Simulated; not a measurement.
# In2Se4Tl2, r2SCAN: a self-consistent calculation at fixed positions

Program: an electronic-structure code (development build), plane waves with its own PAW datasets. The cell matches entry 1537727 of the Crystallography Open Database, at 0.986 times its volume per atom.

## Input

Lengths are in Å, energies in eV and positions fractional. Keys for the starting density, mixing and convergence are left out.

```yaml
crystal:
  lattice:
    - [-4.0129, 4.0129, 3.400316]
    - [4.0129, -4.0129, 3.400316]
    - [4.0129, 4.0129, -3.400316]
  atoms:
    - { symbol: In, position: [0.75, 0.25, 0.5] }
    - { symbol: In, position: [0.25, 0.75, 0.5] }
    - { symbol: Se, position: [0.674, 0.174, 0.848] }
    - { symbol: Se, position: [0.174, 0.326, 0.5] }
    - { symbol: Se, position: [0.326, 0.826, 0.152] }
    - { symbol: Se, position: [0.826, 0.674, 0.5] }
    - { symbol: Tl, position: [0.25, 0.25, 0.0] }
    - { symbol: Tl, position: [0.75, 0.75, 0.0] }
kpoints:
  mp_grid: { grid: [4, 4, 3], shift: [0.0, 0.0, 0.5] }
magnetization:
  spin_polarized: false
scf:
  occupations: { method: gaussian, width: 0.0177 }
  lower_state_search: "off"
hamiltonian:
  pseudopotentials: { kind: paw }
  xc: r2scan
basis:
  ecutwfc: 500
```

## Result

- Free energy: -56058.6669 eV per cell, -7007.3334 eV per atom (its zero depends on the PAW datasets)
- Energy extrapolated to zero smearing: -56058.6669 eV per cell
- Valence electrons: 116
- k-points at the start of the run: 17
- Spin: not polarised

Electrons near each atom are the smooth valence density's integral over a sphere (radii in Å: In 1.40, Se 1.40, Tl 1.40). The spheres may overlap, only waves up to 11 Å⁻¹ are summed, and the values aren't ionic charges.

| Atom | Electrons |
|---|---|
| In 1 | 11.46 |
| In 2 | 11.46 |
| Se 3 | 15.04 |
| Se 4 | 15.04 |
| Se 5 | 15.04 |
| Se 6 | 15.04 |
| Tl 7 | 11.14 |
| Tl 8 | 11.14 |

Long-wave Fourier components of the smooth valence density, as its integral over the cell times exp(-iG·r), in electrons:

| h k l | d, Å | Re | Im |
|---|---|---|---|
| 0 0 1 | 5.675 | -12.4 | 0.00 |
| 1 -1 0 | 5.675 | -12.4 | 0.00 |
| 1 -1 1 | 4.013 | 6.77 | 0.00 |
| 1 -1 -1 | 4.013 | 6.77 | 0.00 |
| 1 1 -1 | 3.400 | 15.1 | 0.00 |
| 0 1 1 | 3.174 | 32.9 | 0.00 |
| 0 1 -2 | 3.174 | -32.9 | 0.00 |
| 1 0 1 | 3.174 | -32.9 | 0.00 |
| 1 0 -2 | 3.174 | 32.9 | 0.00 |
| 1 -2 0 | 3.174 | -32.9 | 0.00 |
| 1 -2 1 | 3.174 | 32.9 | 0.00 |
| 2 -1 0 | 3.174 | 32.9 | 0.00 |
| 2 -1 -1 | 3.174 | -32.9 | 0.00 |
| 0 2 -1 | 2.917 | -7.85 | 0.00 |

This state isn't known to be the ground state.
